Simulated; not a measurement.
# Cl6HfTe4, a composed functional: a self-consistent calculation at fixed positions

Program: an electronic-structure code (development build), plane waves with its own PAW datasets. The cell is strained, with displaced atoms. It was generated, and needn't be a real material.

## Input

Lengths are in Å, energies in eV and positions fractional. Keys for the starting density, mixing and convergence are left out.

```yaml
crystal:
  lattice:
    - [7.000606, 0.11146, -0.069791]
    - [0.759108, 6.739421, -0.179367]
    - [1.966706, 1.834015, 7.354207]
  atoms:
    - { symbol: Cl, position: [0.131746, 0.645873, 0.110608] }
    - { symbol: Cl, position: [0.885326, 0.347313, 0.883681] }
    - { symbol: Hf, position: [0.998189, 0.008841, 9.2e-05] }
    - { symbol: Cl, position: [0.224976, 0.019021, 0.699388] }
    - { symbol: Cl, position: [0.790457, 0.975431, 0.30892] }
    - { symbol: Cl, position: [0.279618, 0.127882, 0.082912] }
    - { symbol: Cl, position: [0.735435, 0.880517, 0.910232] }
    - { symbol: Te, position: [0.506185, 0.416544, 0.28795] }
    - { symbol: Te, position: [0.498593, 0.590919, 0.717153] }
    - { symbol: Te, position: [0.277015, 0.683401, 0.454207] }
    - { symbol: Te, position: [0.711343, 0.321354, 0.548306] }
kpoints:
  mp_grid: { grid: [3, 3, 3], shift: [0.0, 0.0, 0.0] }
magnetization:
  spin_polarized: false
scf:
  occupations: { method: fermi_dirac }
  lower_state_search: "off"
hamiltonian:
  pseudopotentials: { kind: paw }
  xc: { exchange: rpbe, correlation: none }
basis:
  ecutwfc: 420
```

## Result

- Free energy: -49666.5176 eV per cell, -4515.1380 eV per atom (its zero depends on the PAW datasets)
- Energy extrapolated to zero smearing: -49666.5155 eV per cell
- Valence electrons: 132
- k-points at the start of the run: 14
- Spin: not polarised

Electrons near each atom are the smooth valence density's integral over a sphere (radii in Å: Cl 1.28, Hf 1.40, Te 1.40). The spheres may overlap, only waves up to 11 Å⁻¹ are summed, and the values aren't ionic charges.

| Atom | Electrons |
|---|---|
| Cl 1 | 6.23 |
| Cl 2 | 6.28 |
| Hf 3 | 23.88 |
| Cl 4 | 6.25 |
| Cl 5 | 6.25 |
| Cl 6 | 6.23 |
| Cl 7 | 6.25 |
| Te 8 | 14.04 |
| Te 9 | 14.01 |
| Te 10 | 13.99 |
| Te 11 | 14.05 |

Long-wave Fourier components of the smooth valence density, as its integral over the cell times exp(-iG·r), in electrons:

| h k l | d, Å | Re | Im |
|---|---|---|---|
| 0 0 1 | 7.417 | 6.20 | 0.80 |
| 1 0 0 | 6.769 | -0.75 | -0.08 |
| 0 1 0 | 6.575 | 1.48 | -0.73 |
| 1 0 1 | 5.670 | 30.2 | -0.65 |
| 0 1 1 | 5.540 | 33.0 | -1.26 |
| 1 1 0 | 4.902 | 61.4 | -0.70 |
| 1 1 1 | 4.870 | 14.3 | -1.73 |
| 1 -1 0 | 4.550 | 21.6 | 0.99 |
| 1 0 -1 | 4.522 | 41.7 | -0.04 |
| 0 1 -1 | 4.471 | 36.3 | -2.02 |
| 1 -1 1 | 3.884 | 24.8 | 2.17 |
| 1 -1 -1 | 3.873 | 33.9 | 2.85 |
| 0 0 2 | 3.708 | 16.4 | 0.90 |
| 1 0 2 | 3.610 | 26.0 | 0.28 |

This state isn't known to be the ground state.
